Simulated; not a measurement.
# AlSi, PBE: a self-consistent calculation at fixed positions

Program: an electronic-structure code (development build), plane waves with its own PAW datasets. The cell is a known structure type with other elements put in, then strained and with its atoms displaced. It was generated, and needn't be a real material.

## Input

Lengths are in Å, energies in eV and positions fractional. Keys for the starting density, mixing and convergence are left out.

```yaml
crystal:
  lattice:
    - [-0.106591, 2.752534, 2.67358]
    - [2.536153, -0.038135, 2.605125]
    - [2.58784, 2.735765, -0.089822]
  atoms:
    - { symbol: Al, position: [0.000663, 0.0072, 0.000138] }
    - { symbol: Si, position: [0.223335, 0.248439, 0.262778] }
kpoints:
  mp_grid: { grid: [6, 6, 6], shift: [0.5, 0.0, 0.5] }
magnetization:
  spin_polarized: false
scf:
  occupations: { method: fermi_dirac }
  lower_state_search: "off"
hamiltonian:
  pseudopotentials: { kind: paw }
  xc: pbe
basis:
  ecutwfc: 420
```

## Result

- Free energy: -1171.9360 eV per cell, -585.9680 eV per atom (its zero depends on the PAW datasets)
- Energy extrapolated to zero smearing: -1171.9182 eV per cell
- Valence electrons: 7
- k-points at the start of the run: 108
- Spin: not polarised

Electrons near each atom are the smooth valence density's integral over a sphere (radii in Å: Al 1.40, Si 1.40). The spheres may overlap, only waves up to 11 Å⁻¹ are summed, and the values aren't ionic charges.

| Atom | Electrons |
|---|---|
| Al 1 | 2.53 |
| Si 2 | 3.59 |

Long-wave Fourier components of the smooth valence density, as its integral over the cell times exp(-iG·r), in electrons:

| h k l | d, Å | Re | Im |
|---|---|---|---|
| 1 0 0 | 3.177 | 0.89 | -1.31 |
| 0 0 1 | 3.150 | 0.52 | -1.27 |
| 0 1 0 | 3.065 | 0.57 | -1.21 |
| 1 1 1 | 3.008 | 0.38 | 1.06 |
| 1 0 1 | 2.763 | -0.49 | -0.11 |
| 1 1 0 | 2.681 | -0.45 | -0.18 |
| 0 1 1 | 2.611 | -0.43 | 0.03 |
| 0 1 -1 | 1.932 | -0.18 | 0.00 |
| 1 0 -1 | 1.929 | -0.10 | 0.00 |
| 1 -1 0 | 1.918 | -0.11 | 0.00 |
| 2 1 1 | 1.915 | -0.18 | 0.00 |
| 1 1 2 | 1.878 | -0.27 | 0.01 |
| 1 2 1 | 1.817 | -0.24 | 0.01 |
| 2 0 1 | 1.668 | -0.16 | -0.21 |

This state isn't known to be the ground state.
